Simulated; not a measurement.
# Cu2N4, a composed functional: a self-consistent calculation at fixed positions

Program: an electronic-structure code (development build), plane waves with its own PAW datasets. The cell is a known structure type with other elements put in, at an estimated volume. It was generated, and needn't be a real material.

## Input

Lengths are in Å, energies in eV and positions fractional. Keys for the starting density, mixing and convergence are left out.

```yaml
crystal:
  lattice:
    - [4.64106591, 0.0, 0.0]
    - [0.0, 4.64106591, 0.0]
    - [0.0, 0.0, 2.87791903]
  atoms:
    - { symbol: Cu, position: [0.0, 0.0, 0.0], spin: 1.0 }
    - { symbol: Cu, position: [0.5, 0.5, 0.5], spin: 1.0 }
    - { symbol: "N", position: [0.6999, 0.6999, 0.0] }
    - { symbol: "N", position: [0.8001, 0.1999, 0.5] }
    - { symbol: "N", position: [0.3001, 0.3001, 0.0] }
    - { symbol: "N", position: [0.1999, 0.8001, 0.5] }
kpoints:
  mp_grid: { grid: [2, 2, 4], shift: [0, 0, 0] }
magnetization:
  spin_polarized: true
scf:
  occupations: { method: fermi_dirac, width: 0.0898 }
hamiltonian:
  pseudopotentials: { kind: paw }
  xc:
    exchange: hjs_pbesol
    correlation: pbesol
    exx: { coeff: 0.213, omega: 0.271 }
basis:
  ecutwfc: 420
```

## Result

The hybrid ran on the mesh above. Its free energy and density were then corrected to a 4×4×6 mesh, by adding the change that a PBEsol run showed between the two meshes.

- Free energy: -14699.0939 eV per cell, -2449.8490 eV per atom (its zero depends on the PAW datasets)
- Valence electrons: 58
- Spin: collinear
- Total spin moment of the cell: about 0.0 μB

Electrons near each atom are the smooth valence density's integral over a sphere (radii in Å: Cu 1.40, N 1.02). The spheres may overlap, only waves up to 11 Å⁻¹ are summed, and the values aren't ionic charges. The spin moments are the program's own, from other spheres that don't overlap.

| Atom | Electrons | Spin moment, μB |
|---|---|---|
| Cu 1 | 19.75 | 0.00 |
| Cu 2 | 19.75 | 0.00 |
| N 3 | 4.54 | 0.99 |
| N 4 | 4.54 | 0.99 |
| N 5 | 4.54 | -0.99 |
| N 6 | 4.54 | -0.99 |

Long-wave Fourier components of the smooth valence density, as its integral over the cell times exp(-iG·r), in electrons:

| h k l | d, Å | Re | Im |
|---|---|---|---|
| 1 1 0 | 3.282 | 31.3 | 0.00 |
| 1 -1 0 | 3.282 | 31.3 | 0.00 |
| 0 1 1 | 2.446 | 22.7 | 0.00 |
| 0 1 -1 | 2.446 | 22.7 | 0.00 |
| 1 0 1 | 2.446 | 22.7 | 0.00 |
| 1 0 -1 | 2.446 | 22.7 | 0.00 |
| 0 2 0 | 2.321 | 17.1 | 0.00 |
| 2 0 0 | 2.321 | 17.0 | 0.00 |
| 1 1 1 | 2.164 | -8.03 | 0.00 |
| 1 1 -1 | 2.164 | -8.03 | 0.00 |
| 1 -1 1 | 2.164 | 8.03 | 0.00 |
| 1 -1 -1 | 2.164 | 8.03 | 0.00 |
| 1 2 0 | 2.075 | 4.70 | 0.00 |
| 1 -2 0 | 2.075 | -4.70 | 0.00 |

This state isn't known to be the ground state.
